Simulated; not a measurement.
# N4W4, r2SCAN with spin-orbit coupling: a self-consistent calculation at fixed positions

Program: an electronic-structure code (development build), plane waves with its own PAW datasets. The cell is strained, with displaced atoms. It was generated, and needn't be a real material.

## Input

Lengths are in Å, energies in eV and positions fractional. Keys for the starting density, mixing and convergence are left out.

```yaml
crystal:
  lattice:
    - [4.433556, 2.562244, -2.878745]
    - [-1.471372, 2.563334, 2.889636]
    - [1.464396, -2.546992, 2.871622]
  atoms:
    - { symbol: "N", position: [0.986363, 0.939187, 0.993567] }
    - { symbol: "N", position: [0.963188, 0.466331, 0.511472] }
    - { symbol: "N", position: [0.557945, 0.503169, 0.061538] }
    - { symbol: "N", position: [0.512332, 0.99951, 0.462144] }
    - { symbol: W, position: [0.198478, 0.58169, 0.082534] }
    - { symbol: W, position: [0.17902, 0.095443, 0.577688] }
    - { symbol: W, position: [0.6721, 0.099208, 0.117978] }
    - { symbol: W, position: [0.676233, 0.618382, 0.618235] }
kpoints:
  mp_grid: { grid: [4, 5, 5], shift: [0.5, 0.5, 0.5] }
magnetization:
  noncollinear: true
  spin_orbit: true
scf:
  occupations: { method: fermi_dirac }
hamiltonian:
  pseudopotentials: { kind: paw_fr }
  xc: r2scan
basis:
  ecutwfc: 500
```

## Result

- Free energy: -43030.5232 eV per cell, -5378.8154 eV per atom (its zero depends on the PAW datasets)
- Energy extrapolated to zero smearing: -43030.4498 eV per cell
- Valence electrons: 76
- k-points at the start of the run: 50
- Spin: spinor wavefunctions, with every site's spin moment under 0.01 μB

Electrons near each atom are the smooth valence density's integral over a sphere (radii in Å: N 1.02, W 1.40). The spheres may overlap, only waves up to 11 Å⁻¹ are summed, and the values aren't ionic charges.

| Atom | Electrons |
|---|---|
| N 1 | 5.06 |
| N 2 | 5.02 |
| N 3 | 5.11 |
| N 4 | 5.14 |
| W 5 | 12.63 |
| W 6 | 12.50 |
| W 7 | 13.14 |
| W 8 | 13.03 |

Long-wave Fourier components of the smooth valence density, as the integral over the cell of the density times exp(-iG·r), in electrons:

| h k l | d, Å | Re | Im |
|---|---|---|---|
| 1 0 0 | 5.122 | -1.69 | 2.43 |
| 0 1 0 | 3.837 | 0.06 | 0.92 |
| 1 -1 0 | 3.828 | 1.10 | 0.15 |
| 1 0 -1 | 3.816 | -0.69 | -3.17 |
| 0 0 1 | 3.809 | -0.31 | -2.21 |
| 0 1 -1 | 2.947 | 0.02 | 3.26 |
| 1 -1 -1 | 2.881 | -14.6 | -4.58 |
| 1 1 0 | 2.637 | -0.95 | -0.64 |
| 2 0 -1 | 2.629 | -0.51 | -0.58 |
| 2 -1 0 | 2.628 | 2.35 | -0.44 |
| 1 0 1 | 2.622 | -0.33 | 2.58 |
| 2 0 0 | 2.561 | -4.98 | -18.4 |
| 1 1 -1 | 2.559 | 0.86 | 23.1 |
| 1 -1 1 | 2.549 | 0.79 | 19.0 |

This state isn't known to be the ground state.
